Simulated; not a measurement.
# BaCl6, r2SCAN: a self-consistent calculation at fixed positions

Program: an electronic-structure code (development build), plane waves with its own PAW datasets. The system is an isolated atom, molecule or cluster in a periodic box.

## Input

Lengths are in Å, energies in eV and positions fractional. Keys for the starting density, mixing and convergence are left out.

```yaml
crystal:
  lattice:
    - [15.584497, 0.0, 0.0]
    - [0.0, 15.531316, 0.0]
    - [0.0, 0.0, 15.536433]
  atoms:
    - { symbol: Ba, position: [0.500047751, 0.498496754, 0.497896698] }
    - { symbol: Cl, position: [0.475813452, 0.473950102, 0.689359779] }
    - { symbol: Cl, position: [0.690317821, 0.491091544, 0.520406052] }
    - { symbol: Cl, position: [0.523636859, 0.523449192, 0.310640221] }
    - { symbol: Cl, position: [0.309682179, 0.50598131, 0.475485662] }
    - { symbol: Cl, position: [0.501855265, 0.689257441, 0.525352487] }
    - { symbol: Cl, position: [0.496292076, 0.310742559, 0.474482539] }
kpoints:
  mp_grid: { grid: [1, 1, 1], shift: [0.0, 0.0, 0.0] }
magnetization:
  spin_polarized: false
scf:
  occupations: { method: gaussian, width: 0.1372 }
  lower_state_search: "off"
hamiltonian:
  pseudopotentials: { kind: paw }
  xc: r2scan
basis:
  ecutwfc: 500
```

## Result

- Free energy: -12467.2159 eV per cell, -1781.0308 eV per atom (its zero depends on the PAW datasets)
- Energy extrapolated to zero smearing: -12466.9932 eV per cell
- Valence electrons: 52
- k-points at the start of the run: 1
- Spin: not polarised

Electrons near each atom are the smooth valence density's integral over a sphere (radii in Å: Ba 1.40, Cl 1.28). The spheres may overlap, only waves up to 11 Å⁻¹ are summed, and the values aren't ionic charges.

| Atom | Electrons |
|---|---|
| Ba 1 | 7.36 |
| Cl 2 | 5.96 |
| Cl 3 | 5.97 |
| Cl 4 | 5.97 |
| Cl 5 | 5.97 |
| Cl 6 | 5.97 |
| Cl 7 | 5.98 |

Long-wave Fourier components of the smooth valence density, as its integral over the cell times exp(-iG·r), in electrons:

| h k l | d, Å | Re | Im |
|---|---|---|---|
| 1 0 0 | 15.585 | -41.5 | -0.10 |
| 0 0 1 | 15.536 | -41.4 | -0.31 |
| 0 1 0 | 15.531 | -41.6 | -0.33 |
| 1 0 1 | 11.003 | 31.8 | 0.25 |
| 1 0 -1 | 11.003 | 31.6 | -0.13 |
| 1 1 0 | 11.001 | 31.7 | 0.28 |
| 1 -1 0 | 11.001 | 31.6 | -0.18 |
| 0 1 1 | 10.984 | 31.8 | 0.56 |
| 0 1 -1 | 10.984 | 31.7 | -0.06 |
| 1 1 1 | 8.978 | -22.8 | -0.37 |
| 1 1 -1 | 8.978 | -22.8 | 0.02 |
| 1 -1 1 | 8.978 | -22.5 | -0.05 |
| 1 -1 -1 | 8.978 | -22.2 | 0.34 |
| 2 0 0 | 7.792 | 23.5 | 0.18 |

This state isn't known to be the ground state.
